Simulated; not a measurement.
# CdO2, RPBE: a self-consistent calculation at fixed positions

Program: an electronic-structure code (development build), plane waves with its own PAW datasets. The cell is a known structure type with other elements put in, then strained and with its atoms displaced. It was generated, and needn't be a real material.

## Input

Lengths are in Å, energies in eV and positions fractional. Keys for the starting density, mixing and convergence are left out.

```yaml
crystal:
  lattice:
    - [-0.070324, 2.608145, 2.590484]
    - [2.586548, -0.024224, 2.544384]
    - [2.60831, 2.583807, -0.045986]
  atoms:
    - { symbol: Cd, position: [0.994223, 0.997774, 0.993134] }
    - { symbol: O, position: [0.249799, 0.252472, 0.242462] }
    - { symbol: O, position: [0.742193, 0.753328, 0.754155] }
kpoints:
  mp_grid: { grid: [6, 6, 6], shift: [0.5, 0.5, 0.5] }
magnetization:
  spin_polarized: false
scf:
  occupations: { method: gaussian, width: 0.1918 }
  lower_state_search: "off"
hamiltonian:
  pseudopotentials: { kind: paw }
  xc: rpbe
basis:
  ecutwfc: 420
```

## Result

- Free energy: -9395.8661 eV per cell, -3131.9554 eV per atom (its zero depends on the PAW datasets)
- Energy extrapolated to zero smearing: -9395.8127 eV per cell
- Valence electrons: 32
- k-points at the start of the run: 108
- Spin: not polarised

Electrons near each atom are the smooth valence density's integral over a sphere (radii in Å: Cd 1.40, O 0.95). The spheres may overlap, only waves up to 11 Å⁻¹ are summed, and the values aren't ionic charges.

| Atom | Electrons |
|---|---|
| Cd 1 | 18.86 |
| O 2 | 5.46 |
| O 3 | 5.46 |

Long-wave Fourier components of the smooth valence density, as its integral over the cell times exp(-iG·r), in electrons:

| h k l | d, Å | Re | Im |
|---|---|---|---|
| 1 0 0 | 3.068 | 13.4 | 0.49 |
| 0 0 1 | 3.030 | 13.8 | 0.58 |
| 0 1 0 | 2.997 | 13.4 | 0.18 |
| 1 1 1 | 2.960 | 13.1 | 1.23 |
| 0 1 1 | 2.631 | 4.23 | 0.76 |
| 1 0 1 | 2.608 | 4.17 | 0.68 |
| 1 1 0 | 2.589 | 4.16 | 0.55 |
| 1 0 -1 | 1.879 | 13.9 | 0.02 |
| 1 -1 0 | 1.869 | 13.8 | 0.42 |
| 0 1 -1 | 1.838 | 13.5 | -0.39 |
| 2 1 1 | 1.837 | 13.5 | 1.30 |
| 1 1 2 | 1.835 | 13.4 | 1.28 |
| 1 2 1 | 1.814 | 13.2 | 0.88 |
| 1 -1 -1 | 1.607 | 6.97 | -0.13 |

This state isn't known to be the ground state.
